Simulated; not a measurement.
# Mg6Tm6Ga6, PBE: a self-consistent calculation at fixed positions

Program: an electronic-structure code (development build), plane waves with its own PAW datasets. The cell is a slab in vacuum. It was generated, and needn't be a real material.

## Input

Lengths are in Å, energies in eV and positions fractional. Keys for the starting density, mixing and convergence are left out.

```yaml
crystal:
  lattice:
    - [7.318609, 0.0, 0.0]
    - [3.512111, 6.343264, 0.0]
    - [0.0, 0.0, 20.572848]
  atoms:
    - { symbol: Mg, position: [0.243876, 0.727205, 0.156013] }
    - { symbol: Mg, position: [0.225182, 0.679701, 0.375247] }
    - { symbol: Mg, position: [0.755535, 0.96984, 0.156613] }
    - { symbol: Mg, position: [0.730323, 0.942615, 0.379782] }
    - { symbol: Mg, position: [0.99269, 0.18368, 0.155568] }
    - { symbol: Mg, position: [0.969424, 0.223948, 0.376033] }
    - { symbol: Tm, position: [0.555199, 0.408957, 0.051426] }
    - { symbol: Tm, position: [0.548184, 0.392774, 0.25871] }
    - { symbol: Tm, position: [0.407137, 0.015351, 0.054586] }
    - { symbol: Tm, position: [0.423516, 0.973105, 0.264231] }
    - { symbol: Tm, position: [0.98019, 0.569731, 0.061022] }
    - { symbol: Tm, position: [0.032756, 0.511145, 0.256299] }
    - { symbol: Ga, position: [0.66481, 0.637928, 0.16805] }
    - { symbol: Ga, position: [0.666891, 0.603337, 0.374854] }
    - { symbol: Ga, position: [0.355831, 0.274861, 0.158499] }
    - { symbol: Ga, position: [0.32185, 0.247935, 0.380137] }
    - { symbol: Ga, position: [0.010828, 0.992747, 0.052234] }
    - { symbol: Ga, position: [0.970694, 0.972996, 0.272508] }
kpoints:
  mp_grid: { grid: [3, 3, 1], shift: [0.0, 0.0, 0.0] }
magnetization:
  spin_polarized: false
scf:
  occupations: { method: fermi_dirac }
  lower_state_search: "off"
hamiltonian:
  pseudopotentials: { kind: paw }
  xc: pbe
basis:
  ecutwfc: 420
```

## Result

- Free energy: -111710.0662 eV per cell, -6206.1148 eV per atom (its zero depends on the PAW datasets)
- Energy extrapolated to zero smearing: -111708.8610 eV per cell
- Valence electrons: 276
- k-points at the start of the run: 5
- Spin: not polarised

Electrons near each atom are the smooth valence density's integral over a sphere (radii in Å: Mg 1.40, Tm 1.40, Ga 1.40). The spheres may overlap, only waves up to 11 Å⁻¹ are summed, and the values aren't ionic charges.

| Atom | Electrons |
|---|---|
| Mg 1 | 9.01 |
| Mg 2 | 8.80 |
| Mg 3 | 9.07 |
| Mg 4 | 8.90 |
| Mg 5 | 9.06 |
| Mg 6 | 8.95 |
| Tm 7 | 20.82 |
| Tm 8 | 20.87 |
| Tm 9 | 20.87 |
| Tm 10 | 20.84 |
| Tm 11 | 20.82 |
| Tm 12 | 20.84 |
| Ga 13 | 12.06 |
| Ga 14 | 11.86 |
| Ga 15 | 12.20 |
| Ga 16 | 11.88 |
| Ga 17 | 11.97 |
| Ga 18 | 11.96 |

Long-wave Fourier components of the smooth valence density, as the integral over the cell of the density times exp(-iG·r), in electrons:

| h k l | d, Å | Re | Im |
|---|---|---|---|
| 0 0 1 | 20.573 | 60.4 | -194 |
| 0 0 2 | 10.286 | -38.3 | -33.8 |
| 0 0 3 | 6.858 | 38.0 | -36.6 |
| 1 0 0 | 6.403 | -16.2 | -5.46 |
| 0 1 0 | 6.343 | -9.85 | -12.5 |
| 1 1 0 | 6.275 | -18.1 | 3.60 |
| 1 0 1 | 6.114 | -7.89 | 8.58 |
| 1 0 -1 | 6.114 | -0.12 | -14.2 |
| 0 1 1 | 6.062 | -9.29 | 5.53 |
| 0 1 -1 | 6.062 | 6.84 | -10.5 |
| 1 1 1 | 6.002 | 2.38 | 16.3 |
| 1 1 -1 | 6.002 | -3.73 | -11.0 |
| 1 0 2 | 5.436 | 2.11 | 3.08 |
| 1 0 -2 | 5.436 | 5.47 | -0.11 |

This state isn't known to be the ground state. Spin polarisation was switched off, and a magnetic state may lie much lower.
